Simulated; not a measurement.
# ZnP2K4, r2SCANh: a self-consistent calculation at fixed positions

Program: an electronic-structure code (development build), plane waves with its own PAW datasets. The cell matches entry 7222947 of the Crystallography Open Database, at 0.977 times its volume per atom.

## Input

Lengths are in Å, energies in eV and positions fractional. Keys for the starting density, mixing and convergence are left out.

```yaml
crystal:
  lattice:
    - [5.619542, 0.0, 0.0]
    - [-2.809771, 4.866668, 0.0]
    - [0.0, -3.244442, 8.632039]
  atoms:
    - { symbol: Zn, position: [0.0, 0.0, 0.0] }
    - { symbol: P, position: [0.0845, 0.169, 0.2535] }
    - { symbol: P, position: [0.9155, 0.831, 0.7465] }
    - { symbol: K, position: [0.3894, 0.7788, 0.1682] }
    - { symbol: K, position: [0.6106, 0.2212, 0.8318] }
    - { symbol: K, position: [0.2086, 0.4172, 0.6258] }
    - { symbol: K, position: [0.7914, 0.5828, 0.3742] }
kpoints:
  mp_grid: { grid: [2, 3, 1], shift: [0, 0, 0] }
magnetization:
  spin_polarized: false
scf:
  occupations: { method: fermi_dirac }
hamiltonian:
  pseudopotentials: { kind: paw }
  xc: r2scanh
basis:
  ecutwfc: 500
```

## Result

The hybrid ran on the mesh above. Its free energy and density were then corrected to a 4×4×2 mesh, by adding the change that an r2SCAN run showed between the two meshes.

- Free energy: -11016.6603 eV per cell, -1573.8086 eV per atom (its zero depends on the PAW datasets)
- Valence electrons: 58
- k-points at the start of the run: 4
- Spin: not polarised

Electrons near each atom are the smooth valence density's integral over a sphere (radii in Å: Zn 1.40, P 1.39, K 1.40). The spheres may overlap, only waves up to 11 Å⁻¹ are summed, and the values aren't ionic charges.

| Atom | Electrons |
|---|---|
| Zn 1 | 11.52 |
| P 2 | 4.47 |
| P 3 | 4.47 |
| K 4 | 7.84 |
| K 5 | 7.84 |
| K 6 | 7.84 |
| K 7 | 7.84 |

Long-wave Fourier components of the smooth valence density, as its integral over the cell times exp(-iG·r), in electrons:

| h k l | d, Å | Re | Im |
|---|---|---|---|
| 0 0 1 | 8.632 | 7.72 | 0.00 |
| 0 1 -1 | 4.783 | 9.65 | 0.00 |
| 1 0 0 | 4.783 | 9.64 | 0.00 |
| 1 -1 0 | 4.783 | 9.64 | 0.00 |
| 0 1 0 | 4.556 | 4.29 | 0.00 |
| 1 0 -1 | 4.556 | 4.29 | 0.00 |
| 1 -1 1 | 4.556 | 4.29 | 0.00 |
| 0 0 2 | 4.316 | -3.90 | 0.00 |
| 1 0 1 | 3.890 | 1.14 | 0.00 |
| 1 -1 -1 | 3.890 | 1.14 | 0.00 |
| 0 1 -2 | 3.890 | 1.14 | 0.00 |
| 0 1 1 | 3.547 | 26.7 | 0.00 |
| 1 0 -2 | 3.547 | 26.7 | 0.00 |
| 1 -1 2 | 3.547 | 26.7 | 0.00 |

This state isn't known to be the ground state.
